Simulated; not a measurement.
# Pd3Nb, r2SCAN: a self-consistent calculation at fixed positions

Program: an electronic-structure code (development build), plane waves with its own PAW datasets. The cell is a known structure type with other elements put in, then strained and with its atoms displaced. It was generated, and needn't be a real material.

## Input

Lengths are in Å, energies in eV and positions fractional. Keys for the starting density, mixing and convergence are left out.

```yaml
crystal:
  lattice:
    - [3.931879, -0.019003, 0.059889]
    - [-0.019003, 3.987104, -0.015936]
    - [0.059889, -0.015936, 3.951996]
  atoms:
    - { symbol: Pd, position: [0.949398, 0.406037, 0.492152] }
    - { symbol: Pd, position: [0.453381, 0.895674, 0.468235] }
    - { symbol: Pd, position: [0.482559, 0.463943, 0.087813] }
    - { symbol: Nb, position: [0.929927, 0.968719, 0.983239] }
kpoints:
  mp_grid: { grid: [5, 5, 5], shift: [0.0, 0.0, 0.0] }
magnetization:
  spin_polarized: false
scf:
  occupations: { method: fermi_dirac }
  lower_state_search: "off"
hamiltonian:
  pseudopotentials: { kind: paw }
  xc: r2scan
basis:
  ecutwfc: 500
```

## Result

- Free energy: -25520.5839 eV per cell, -6380.1460 eV per atom (its zero depends on the PAW datasets)
- Energy extrapolated to zero smearing: -25520.5107 eV per cell
- Valence electrons: 67
- k-points at the start of the run: 63
- Spin: not polarised

Electrons near each atom are the smooth valence density's integral over a sphere (radii in Å: Pd 1.40, Nb 1.40). The spheres may overlap, only waves up to 11 Å⁻¹ are summed, and the values aren't ionic charges.

| Atom | Electrons |
|---|---|
| Pd 1 | 17.59 |
| Pd 2 | 17.68 |
| Pd 3 | 17.75 |
| Nb 4 | 11.28 |

Long-wave Fourier components of the smooth valence density, as its integral over the cell times exp(-iG·r), in electrons:

| h k l | d, Å | Re | Im |
|---|---|---|---|
| 0 1 0 | 3.987 | -5.58 | -0.72 |
| 0 0 1 | 3.950 | -7.06 | -9.80 |
| 1 0 0 | 3.930 | -6.10 | 2.51 |
| 1 0 1 | 2.829 | -5.27 | 9.27 |
| 0 1 -1 | 2.817 | -2.15 | -6.31 |
| 1 -1 0 | 2.812 | -3.95 | 7.13 |
| 0 1 1 | 2.795 | -2.92 | 3.59 |
| 1 1 0 | 2.786 | 2.18 | -10.3 |
| 1 0 -1 | 2.745 | -2.52 | -6.46 |
| 1 -1 1 | 2.321 | 29.2 | -7.41 |
| 1 1 1 | 2.294 | 20.9 | 16.6 |
| 1 -1 -1 | 2.262 | 28.1 | -3.13 |
| 1 1 -1 | 2.260 | 21.6 | 21.6 |
| 0 2 0 | 1.993 | 14.7 | 18.5 |

This state isn't known to be the ground state.
